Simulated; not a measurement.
# Sr2IMgO6, a composed functional: a self-consistent calculation at fixed positions

Program: an electronic-structure code (development build), plane waves with its own PAW datasets. The cell is a known structure type with other elements put in, at an estimated volume. It was generated, and needn't be a real material.

## Input

Lengths are in Å, energies in eV and positions fractional. Keys for the starting density, mixing and convergence are left out.

```yaml
crystal:
  lattice:
    - [-0.00156, 5.950482, 0.0]
    - [5.949061, 0.0, 0.0]
    - [2.974488, 2.973612, -4.232376]
  atoms:
    - { symbol: Sr, position: [0.25154, 0.7515, 0.4998] }
    - { symbol: Sr, position: [0.74846, 0.2485, 0.5002] }
    - { symbol: I, position: [0.0, 0.0, 0.0] }
    - { symbol: Mg, position: [0.5, 0.5, 0.0] }
    - { symbol: O, position: [0.23148, 0.2408, 0.50606] }
    - { symbol: O, position: [0.76852, 0.7592, 0.49394] }
    - { symbol: O, position: [0.2188, 0.25862, 0.01536] }
    - { symbol: O, position: [0.7812, 0.74138, 0.98464] }
    - { symbol: O, position: [0.26686, 0.77728, 0.0164] }
    - { symbol: O, position: [0.73314, 0.22272, 0.9836] }
kpoints:
  mp_grid: { grid: [4, 4, 4], shift: [0.0, 0.0, 0.5] }
magnetization:
  spin_polarized: false
scf:
  occupations: { method: fermi_dirac }
  lower_state_search: "off"
hamiltonian:
  pseudopotentials: { kind: paw }
  xc: { exchange: r2scan, correlation: pbe }
basis:
  ecutwfc: 500
```

## Result

- Free energy: -19978.9091 eV per cell, -1997.8909 eV per atom (its zero depends on the PAW datasets)
- Energy extrapolated to zero smearing: -19978.8714 eV per cell
- Valence electrons: 83
- k-points at the start of the run: 32
- Spin: not polarised

Electrons near each atom are the smooth valence density's integral over a sphere (radii in Å: Sr 1.40, I 1.40, Mg 1.40, O 0.95). The spheres may overlap, only waves up to 11 Å⁻¹ are summed, and the values aren't ionic charges.

| Atom | Electrons |
|---|---|
| Sr 1 | 7.91 |
| Sr 2 | 7.91 |
| I 3 | 15.22 |
| Mg 4 | 9.22 |
| O 5 | 5.66 |
| O 6 | 5.66 |
| O 7 | 5.67 |
| O 8 | 5.67 |
| O 9 | 5.67 |
| O 10 | 5.67 |

Long-wave Fourier components of the smooth valence density, as its integral over the cell times exp(-iG·r), in electrons:

| h k l | d, Å | Re | Im |
|---|---|---|---|
| 1 0 0 | 4.869 | 6.94 | 0.00 |
| 0 1 1 | 4.868 | 5.79 | 0.00 |
| 1 0 1 | 4.867 | 2.80 | 0.00 |
| 0 1 0 | 4.867 | 6.86 | 0.00 |
| 0 0 1 | 4.232 | 18.1 | 0.00 |
| 1 -1 0 | 4.208 | 17.9 | 0.00 |
| 1 1 1 | 4.207 | 17.3 | 0.00 |
| 1 -1 -1 | 2.985 | 16.4 | 0.00 |
| 1 1 0 | 2.984 | 16.7 | 0.00 |
| 1 -1 1 | 2.983 | 16.7 | 0.00 |
| 1 1 2 | 2.983 | 15.8 | 0.00 |
| 2 0 1 | 2.975 | 17.4 | 0.00 |
| 0 2 1 | 2.974 | 17.8 | 0.00 |
| 1 0 -1 | 2.550 | 3.01 | 0.00 |

This state isn't known to be the ground state.
